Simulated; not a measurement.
# Ni2P2Lu, r2SCAN: a self-consistent calculation at fixed positions

Program: an electronic-structure code (development build), plane waves with its own PAW datasets. The cell is a known structure type with other elements put in, at an estimated volume. It was generated, and needn't be a real material.

## Input

Lengths are in Å, energies in eV and positions fractional. Keys for the starting density, mixing and convergence are left out.

```yaml
crystal:
  lattice:
    - [0.0, 3.871689, 0.0]
    - [3.871689, 0.0, 0.0]
    - [1.935845, 1.935845, -4.650044]
  atoms:
    - { symbol: Ni, position: [0.75, 0.25, 0.5] }
    - { symbol: Ni, position: [0.25, 0.75, 0.5] }
    - { symbol: P, position: [0.375, 0.375, 0.25] }
    - { symbol: P, position: [0.625, 0.625, 0.75] }
    - { symbol: Lu, position: [0.0, 0.0, 0.0] }
kpoints:
  mp_grid: { grid: [5, 5, 4], shift: [0.5, 0.5, 0.5] }
magnetization:
  spin_polarized: false
scf:
  occupations: { method: fermi_dirac }
  lower_state_search: "off"
hamiltonian:
  pseudopotentials: { kind: paw }
  xc: r2scan
basis:
  ecutwfc: 500
```

## Result

- Free energy: -27957.7914 eV per cell, -5591.5583 eV per atom (its zero depends on the PAW datasets)
- Energy extrapolated to zero smearing: -27957.7689 eV per cell
- Valence electrons: 71
- k-points at the start of the run: 30
- Spin: not polarised

Electrons near each atom are the smooth valence density's integral over a sphere (radii in Å: Ni 1.38, P 1.39, Lu 1.40). The spheres may overlap, only waves up to 11 Å⁻¹ are summed, and the values aren't ionic charges.

| Atom | Electrons |
|---|---|
| Ni 1 | 18.28 |
| Ni 2 | 18.28 |
| P 3 | 5.07 |
| P 4 | 5.07 |
| Lu 5 | 22.93 |

Long-wave Fourier components of the smooth valence density, as its integral over the cell times exp(-iG·r), in electrons:

| h k l | d, Å | Re | Im |
|---|---|---|---|
| 0 0 1 | 4.650 | -11.0 | 0.00 |
| 0 1 0 | 3.574 | 15.4 | 0.00 |
| 0 1 1 | 3.574 | 15.4 | 0.00 |
| 1 0 0 | 3.574 | 15.4 | 0.00 |
| 1 0 1 | 3.574 | 15.4 | 0.00 |
| 1 1 1 | 2.738 | -7.10 | 0.00 |
| 1 -1 0 | 2.738 | -7.11 | 0.00 |
| 0 1 2 | 2.420 | 16.2 | 0.00 |
| 1 0 2 | 2.420 | 16.2 | 0.00 |
| 0 1 -1 | 2.420 | 16.2 | 0.00 |
| 1 0 -1 | 2.420 | 16.2 | 0.00 |
| 1 1 0 | 2.359 | 38.4 | 0.00 |
| 1 1 2 | 2.359 | 38.4 | 0.00 |
| 1 -1 1 | 2.359 | 38.4 | 0.00 |

This state isn't known to be the ground state.
